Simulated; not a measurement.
# NaPd3B, PBE: a self-consistent calculation at fixed positions

Program: an electronic-structure code (development build), plane waves with its own PAW datasets. The cell is a known structure type with other elements put in, then strained and with its atoms displaced. It was generated, and needn't be a real material.

## Input

Lengths are in Å, energies in eV and positions fractional. Keys for the starting density, mixing and convergence are left out.

```yaml
crystal:
  lattice:
    - [4.059045, -0.025665, 0.015051]
    - [-0.025665, 4.075175, -0.003905]
    - [0.015051, -0.003905, 4.0582]
  atoms:
    - { symbol: Na, position: [0.99517, 0.99808, 0.990294] }
    - { symbol: Pd, position: [0.0011, 0.507283, 0.494593] }
    - { symbol: Pd, position: [0.495161, 0.980559, 0.507087] }
    - { symbol: Pd, position: [0.505388, 0.504179, 0.000275] }
    - { symbol: B, position: [0.484053, 0.497729, 0.49241] }
kpoints:
  mp_grid: { grid: [5, 5, 5], shift: [0.0, 0.5, 0.0] }
magnetization:
  spin_polarized: false
scf:
  occupations: { method: methfessel_paxton, width: 0.0102 }
  lower_state_search: "off"
hamiltonian:
  pseudopotentials: { kind: paw }
  xc: pbe
basis:
  ecutwfc: 420
```

## Result

- Free energy: -22561.8362 eV per cell, -4512.3672 eV per atom (its zero depends on the PAW datasets)
- Energy extrapolated to zero smearing: -22561.8362 eV per cell
- Valence electrons: 66
- k-points at the start of the run: 63
- Spin: not polarised

Electrons near each atom are the smooth valence density's integral over a sphere (radii in Å: Na 1.40, Pd 1.40, B 1.15). The spheres may overlap, only waves up to 11 Å⁻¹ are summed, and the values aren't ionic charges.

| Atom | Electrons |
|---|---|
| Na 1 | 8.63 |
| Pd 2 | 17.63 |
| Pd 3 | 17.62 |
| Pd 4 | 17.62 |
| B 5 | 3.69 |

Long-wave Fourier components of the smooth valence density, as its integral over the cell times exp(-iG·r), in electrons:

| h k l | d, Å | Re | Im |
|---|---|---|---|
| 0 1 0 | 4.075 | -8.61 | 2.80 |
| 1 0 0 | 4.059 | -8.47 | -0.03 |
| 0 0 1 | 4.058 | -8.48 | 0.48 |
| 1 -1 0 | 2.894 | -3.42 | 0.78 |
| 1 0 1 | 2.880 | -3.48 | 0.75 |
| 0 1 -1 | 2.878 | -3.32 | -2.87 |
| 0 1 1 | 2.873 | -3.42 | -0.14 |
| 1 0 -1 | 2.859 | -3.43 | 1.52 |
| 1 1 0 | 2.858 | -3.30 | -1.36 |
| 1 -1 1 | 2.364 | 32.6 | -0.35 |
| 1 -1 -1 | 2.349 | 32.5 | -0.75 |
| 1 1 1 | 2.341 | 32.3 | 0.72 |
| 1 1 -1 | 2.332 | 32.1 | 0.31 |
| 0 2 0 | 2.038 | 28.4 | 0.91 |

This state isn't known to be the ground state.
